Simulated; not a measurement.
# Li4Ge2Zr, PBE: a self-consistent calculation at fixed positions

Program: an electronic-structure code (development build), plane waves with its own PAW datasets. The cell is strained, with displaced atoms. It was generated, and needn't be a real material.

## Input

Lengths are in Å, energies in eV and positions fractional. Keys for the starting density, mixing and convergence are left out.

```yaml
crystal:
  lattice:
    - [4.865078, 0.053263, -0.086661]
    - [-2.386412, 3.934327, -0.010714]
    - [-2.528413, 1.213577, 6.319214]
  atoms:
    - { symbol: Li, position: [0.799611, 0.207947, 0.365308] }
    - { symbol: Li, position: [0.213931, 0.785378, 0.638182] }
    - { symbol: Li, position: [0.931867, 0.075785, 0.78013] }
    - { symbol: Li, position: [0.051178, 0.91171, 0.212059] }
    - { symbol: Ge, position: [0.656781, 0.387848, 0.904775] }
    - { symbol: Ge, position: [0.355389, 0.622655, 0.099469] }
    - { symbol: Zr, position: [0.499946, 0.509121, 0.499982] }
kpoints:
  mp_grid: { grid: [5, 5, 3], shift: [0.5, 0.0, 0.0] }
magnetization:
  spin_polarized: false
scf:
  occupations: { method: fermi_dirac, width: 0.0378 }
  lower_state_search: "off"
hamiltonian:
  pseudopotentials: { kind: paw }
  xc: pbe
basis:
  ecutwfc: 420
```

## Result

- Free energy: -13591.9162 eV per cell, -1941.7023 eV per atom (its zero depends on the PAW datasets)
- Energy extrapolated to zero smearing: -13591.9068 eV per cell
- Valence electrons: 52
- k-points at the start of the run: 38
- Spin: not polarised

Electrons near each atom are the smooth valence density's integral over a sphere (radii in Å: Li 1.40, Ge 1.40, Zr 1.40). The spheres may overlap, only waves up to 11 Å⁻¹ are summed, and the values aren't ionic charges.

| Atom | Electrons |
|---|---|
| Li 1 | 2.83 |
| Li 2 | 2.82 |
| Li 3 | 2.71 |
| Li 4 | 2.70 |
| Ge 5 | 12.84 |
| Ge 6 | 12.85 |
| Zr 7 | 10.15 |

Long-wave Fourier components of the smooth valence density, as its integral over the cell times exp(-iG·r), in electrons:

| h k l | d, Å | Re | Im |
|---|---|---|---|
| 0 0 1 | 6.289 | 8.35 | -0.21 |
| 1 0 0 | 4.048 | -15.7 | 0.67 |
| 1 -1 -1 | 4.023 | -17.9 | -0.66 |
| 0 1 0 | 3.895 | -19.2 | 1.15 |
| 1 0 -1 | 3.889 | 5.81 | 0.19 |
| 1 -1 0 | 3.741 | 3.86 | 0.70 |
| 0 1 1 | 3.618 | 1.46 | -0.05 |
| 0 0 2 | 3.145 | 8.68 | -0.34 |
| 1 -1 -2 | 3.121 | -11.8 | -0.12 |
| 0 1 -1 | 3.072 | -12.5 | 0.09 |
| 1 0 1 | 3.064 | -11.1 | 0.80 |
| 1 0 -2 | 2.865 | 5.88 | -0.20 |
| 1 -1 1 | 2.755 | 4.56 | -0.80 |
| 0 1 2 | 2.697 | 2.90 | -0.31 |

This state isn't known to be the ground state.
